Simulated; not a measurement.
# NiCrF6, r2SCAN +U: a self-consistent calculation at fixed positions

Program: an electronic-structure code (development build), plane waves with its own PAW datasets. The cell is a known structure type with other elements put in, at an estimated volume. It was generated, and needn't be a real material.

## Input

Lengths are in Å, energies in eV and positions fractional. Keys for the starting density, mixing and convergence are left out.

```yaml
crystal:
  lattice:
    - [2.46209088, 4.26446437, 0.0]
    - [-2.46209088, 4.26446437, 0.0]
    - [-2.46209088, 1.42148444, 4.38480614]
  atoms:
    - { symbol: Ni, position: [0.5, 0.0, 0.5] }
    - { symbol: Cr, position: [0.0, 0.0, 0.0] }
    - { symbol: F, position: [0.421, 0.56, 0.249] }
    - { symbol: F, position: [0.019, 0.172, 0.249] }
    - { symbol: F, position: [0.809, 0.77, 0.249] }
    - { symbol: F, position: [0.579, 0.44, 0.751] }
    - { symbol: F, position: [0.981, 0.828, 0.751] }
    - { symbol: F, position: [0.191, 0.23, 0.751] }
kpoints:
  mp_grid: { grid: [5, 5, 4], shift: [0.0, 0.5, 0.0] }
magnetization:
  spin_polarized: true
scf:
  occupations: { method: fermi_dirac, width: 0.0147 }
hamiltonian:
  pseudopotentials: { kind: paw }
  xc: r2scan
  hubbard:
    projectors: atomic
    sites:
      - { species: Cr, l: d, u_eff: 5.99 }
      - { species: Ni, l: d, u_eff: 2.49 }
basis:
  ecutwfc: 500
```

## Result

- Free energy: -14082.1793 eV per cell, -1760.2724 eV per atom (its zero depends on the PAW datasets)
- Energy extrapolated to zero smearing: -14082.1793 eV per cell
- Valence electrons: 74
- k-points at the start of the run: 51
- Spin: collinear
- Total spin moment of the cell: about 0.0 μB

Electrons near each atom are the smooth valence density's integral over a sphere (radii in Å: Ni 1.38, Cr 1.40, F 0.96). The spheres may overlap, only waves up to 11 Å⁻¹ are summed, and the values aren't ionic charges. The spin moments are the program's own, from other spheres that don't overlap.

| Atom | Electrons | Spin moment, μB |
|---|---|---|
| Ni 1 | 16.61 | -1.82 |
| Cr 2 | 14.45 | 1.99 |
| F 3 | 6.71 | -0.10 |
| F 4 | 6.71 | -0.10 |
| F 5 | 6.71 | -0.10 |
| F 6 | 6.71 | -0.10 |
| F 7 | 6.71 | -0.10 |
| F 8 | 6.71 | -0.10 |

Long-wave Fourier components of the smooth valence density, as its integral over the cell times exp(-iG·r), in electrons:

| h k l | d, Å | Re | Im |
|---|---|---|---|
| 0 0 1 | 4.385 | -3.98 | 0.00 |
| 1 0 0 | 4.057 | 1.61 | 0.00 |
| 0 1 1 | 4.057 | 1.61 | 0.00 |
| 1 1 0 | 4.057 | 1.61 | 0.00 |
| 1 0 -1 | 3.578 | 20.2 | 0.00 |
| 1 1 1 | 3.578 | 20.2 | 0.00 |
| 0 1 0 | 3.578 | 20.2 | 0.00 |
| 1 0 1 | 2.604 | 24.1 | 0.00 |
| 0 1 2 | 2.604 | 24.1 | 0.00 |
| 1 1 -1 | 2.604 | 24.1 | 0.00 |
| 1 -1 -1 | 2.462 | 7.12 | 0.00 |
| 2 1 0 | 2.462 | 7.12 | 0.00 |
| 1 2 1 | 2.462 | 7.12 | 0.00 |
| 1 0 -2 | 2.239 | -8.40 | 0.00 |

This state isn't known to be the ground state.
